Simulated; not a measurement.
# Pd2YAl3, a composed functional: a self-consistent calculation at fixed positions

Program: an electronic-structure code (development build), plane waves with its own PAW datasets. The cell is a known structure type with other elements put in, at an estimated volume. It was generated, and needn't be a real material.

## Input

Lengths are in Å, energies in eV and positions fractional. Keys for the starting density, mixing and convergence are left out.

```yaml
crystal:
  lattice:
    - [2.717571, 4.706969, 0.0]
    - [-2.717571, 4.706969, 0.0]
    - [0.0, 0.0, 4.216811]
  atoms:
    - { symbol: Pd, position: [0.3333, 0.3334, 0.0], spin: 1.0 }
    - { symbol: Pd, position: [0.6666, 0.6667, 0.0], spin: 1.0 }
    - { symbol: "Y", position: [0.0, 0.0, 0.0] }
    - { symbol: Al, position: [0.5, 0.5, 0.5] }
    - { symbol: Al, position: [0.5, 0.0, 0.5] }
    - { symbol: Al, position: [0.0, 0.5, 0.5] }
kpoints:
  mp_grid: { grid: [2, 2, 3], shift: [0, 0, 0] }
magnetization:
  spin_polarized: true
scf:
  occupations: { method: fermi_dirac, width: 0.0346 }
hamiltonian:
  pseudopotentials: { kind: paw }
  xc:
    exchange: pbe
    correlation: pbe
    exx: { coeff: 0.142, omega: 0.337 }
basis:
  ecutwfc: 420
```

## Result

The hybrid ran on the mesh above. Its free energy and density were then corrected to a 4×4×4 mesh, by adding the change that a PBE run showed between the two meshes.

- Free energy: -19417.0715 eV per cell, -3236.1786 eV per atom (its zero depends on the PAW datasets)
- Valence electrons: 56
- k-points at the start of the run: 6
- Spin: collinear, with every site's spin moment under 0.01 μB

Electrons near each atom are the smooth valence density's integral over a sphere (radii in Å: Pd 1.40, Y 1.40, Al 1.40). The spheres may overlap, only waves up to 11 Å⁻¹ are summed, and the values aren't ionic charges.

| Atom | Electrons |
|---|---|
| Pd 1 | 17.49 |
| Pd 2 | 17.49 |
| Y 3 | 8.76 |
| Al 4 | 2.27 |
| Al 5 | 2.27 |
| Al 6 | 2.27 |

Long-wave Fourier components of the smooth valence density, as its integral over the cell times exp(-iG·r), in electrons:

| h k l | d, Å | Re | Im |
|---|---|---|---|
| 0 1 0 | 4.707 | -8.79 | 0.00 |
| 1 0 0 | 4.707 | -8.79 | 0.00 |
| 1 1 0 | 4.707 | -8.78 | 0.00 |
| 0 0 1 | 4.217 | 31.9 | 0.00 |
| 0 1 1 | 3.141 | -6.04 | 0.00 |
| 0 1 -1 | 3.141 | -6.04 | 0.00 |
| 1 0 1 | 3.141 | -6.04 | 0.00 |
| 1 0 -1 | 3.141 | -6.04 | 0.00 |
| 1 1 1 | 3.141 | -6.04 | 0.00 |
| 1 1 -1 | 3.141 | -6.04 | 0.00 |
| 1 -1 0 | 2.718 | 25.6 | 0.01 |
| 1 2 0 | 2.718 | 25.6 | -0.01 |
| 2 1 0 | 2.718 | 25.6 | 0.01 |
| 0 2 0 | 2.353 | -5.35 | 0.01 |

This state isn't known to be the ground state.
